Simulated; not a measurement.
# Na5SNiO2, a composed functional: a self-consistent calculation at fixed positions

Program: an electronic-structure code (development build), plane waves with its own PAW datasets. The cell is a known structure type with other elements put in, at an estimated volume. It was generated, and needn't be a real material.

## Input

Lengths are in Å, energies in eV and positions fractional. Keys for the starting density, mixing and convergence are left out.

```yaml
crystal:
  lattice:
    - [4.61609, 0.0, 0.0]
    - [0.0, 4.61609, 0.0]
    - [0.0, 0.0, 8.08772]
  atoms:
    - { symbol: Na, position: [0.0, 0.0, 0.5] }
    - { symbol: S, position: [0.5, 0.5, 0.5] }
    - { symbol: Na, position: [0.0, 0.5, 0.2558] }
    - { symbol: Na, position: [0.5, 0.0, 0.2558] }
    - { symbol: Na, position: [0.0, 0.5, 0.7442] }
    - { symbol: Na, position: [0.5, 0.0, 0.7442] }
    - { symbol: Ni, position: [0.0, 0.0, 0.0] }
    - { symbol: O, position: [0.0, 0.0, 0.2187] }
    - { symbol: O, position: [0.0, 0.0, 0.7813] }
kpoints:
  mp_grid: { grid: [4, 4, 3], shift: [0.0, 0.0, 0.0] }
magnetization:
  spin_polarized: false
scf:
  occupations: { method: gaussian, width: 0.0263 }
  lower_state_search: "off"
hamiltonian:
  pseudopotentials: { kind: paw }
  xc: { exchange: r2scan, correlation: pbe }
basis:
  ecutwfc: 500
```

## Result

- Free energy: -15336.1514 eV per cell, -1704.0168 eV per atom (its zero depends on the PAW datasets)
- Energy extrapolated to zero smearing: -15336.1442 eV per cell
- Valence electrons: 81
- k-points at the start of the run: 12
- Spin: not polarised

Electrons near each atom are the smooth valence density's integral over a sphere (radii in Å: Na 1.40, S 1.32, Ni 1.38, O 0.95). The spheres may overlap, only waves up to 11 Å⁻¹ are summed, and the values aren't ionic charges.

| Atom | Electrons |
|---|---|
| Na 1 | 8.36 |
| S 2 | 5.29 |
| Na 3 | 8.34 |
| Na 4 | 8.34 |
| Na 5 | 8.34 |
| Na 6 | 8.34 |
| Ni 7 | 18.27 |
| O 8 | 5.72 |
| O 9 | 5.72 |

Long-wave Fourier components of the smooth valence density, as its integral over the cell times exp(-iG·r), in electrons:

| h k l | d, Å | Re | Im |
|---|---|---|---|
| 0 0 1 | 8.088 | 4.27 | 0.00 |
| 0 1 0 | 4.616 | 30.0 | 0.00 |
| 1 0 0 | 4.616 | 30.0 | 0.00 |
| 0 0 2 | 4.044 | -12.6 | 0.00 |
| 0 1 1 | 4.009 | 13.9 | 0.00 |
| 0 1 -1 | 4.009 | 13.9 | 0.00 |
| 1 0 1 | 4.009 | 13.9 | 0.00 |
| 1 0 -1 | 4.009 | 13.9 | 0.00 |
| 1 1 0 | 3.264 | 6.11 | 0.00 |
| 1 -1 0 | 3.264 | 6.11 | 0.00 |
| 0 1 2 | 3.042 | 8.99 | 0.00 |
| 0 1 -2 | 3.042 | 8.99 | 0.00 |
| 1 0 2 | 3.042 | 8.99 | 0.00 |
| 1 0 -2 | 3.042 | 8.99 | 0.00 |

This state isn't known to be the ground state.
